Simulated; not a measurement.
# Na4S4, r2SCAN: a self-consistent calculation at fixed positions

Program: an electronic-structure code (development build), plane waves with its own PAW datasets. The cell is a known structure type with other elements put in, at an estimated volume. It was generated, and needn't be a real material.

## Input

Lengths are in Å, energies in eV and positions fractional. Keys for the starting density, mixing and convergence are left out.

```yaml
crystal:
  lattice:
    - [6.086245, 0.0, 0.0]
    - [6.9e-05, 6.101563, 0.0]
    - [-0.000799, -0.00153, 6.266724]
  atoms:
    - { symbol: Na, position: [0.25296, 0.25017, 0.25282] }
    - { symbol: Na, position: [0.74702, 0.75017, 0.24717] }
    - { symbol: Na, position: [0.24701, 0.74982, 0.75281] }
    - { symbol: Na, position: [0.75296, 0.24982, 0.7472] }
    - { symbol: S, position: [0.50038, 0.49769, 0.99825] }
    - { symbol: S, position: [0.49965, 0.99769, 0.50174] }
    - { symbol: S, position: [0.99964, 0.50233, 0.49826] }
    - { symbol: S, position: [0.00039, 0.00233, 0.00175] }
kpoints:
  mp_grid: { grid: [3, 3, 3], shift: [0.5, 0.0, 0.5] }
magnetization:
  spin_polarized: false
scf:
  occupations: { method: fermi_dirac, width: 0.0215 }
  lower_state_search: "off"
hamiltonian:
  pseudopotentials: { kind: paw }
  xc: r2scan
basis:
  ecutwfc: 500
```

## Result

- Free energy: -9578.8926 eV per cell, -1197.3616 eV per atom (its zero depends on the PAW datasets)
- Energy extrapolated to zero smearing: -9578.8724 eV per cell
- Valence electrons: 60
- k-points at the start of the run: 14
- Spin: not polarised

Electrons near each atom are the smooth valence density's integral over a sphere (radii in Å: Na 1.40, S 1.32). The spheres may overlap, only waves up to 11 Å⁻¹ are summed, and the values aren't ionic charges.

| Atom | Electrons |
|---|---|
| Na 1 | 8.36 |
| Na 2 | 8.36 |
| Na 3 | 8.36 |
| Na 4 | 8.36 |
| S 5 | 5.07 |
| S 6 | 5.07 |
| S 7 | 5.07 |
| S 8 | 5.07 |

Long-wave Fourier components of the smooth valence density, as its integral over the cell times exp(-iG·r), in electrons:

| h k l | d, Å | Re | Im |
|---|---|---|---|
| 0 1 -1 | 4.372 | 0.00 | 0.29 |
| 0 1 1 | 4.371 | 0.00 | 0.28 |
| 1 0 -1 | 4.366 | 0.00 | -0.37 |
| 1 0 1 | 4.366 | 0.00 | 0.38 |
| 1 1 -1 | 3.551 | 13.5 | -28.2 |
| 1 -1 1 | 3.551 | 13.4 | -28.2 |
| 1 -1 -1 | 3.550 | 13.4 | 28.2 |
| 1 1 1 | 3.550 | 13.4 | 28.2 |
| 0 0 2 | 3.133 | -16.1 | 0.00 |
| 0 2 0 | 3.051 | -16.2 | 0.00 |
| 2 0 0 | 3.043 | -16.2 | -0.01 |
| 0 1 -2 | 2.788 | 0.00 | 0.18 |
| 0 1 2 | 2.787 | 0.00 | -0.18 |
| 1 0 -2 | 2.786 | -0.91 | 0.00 |

This state isn't known to be the ground state.
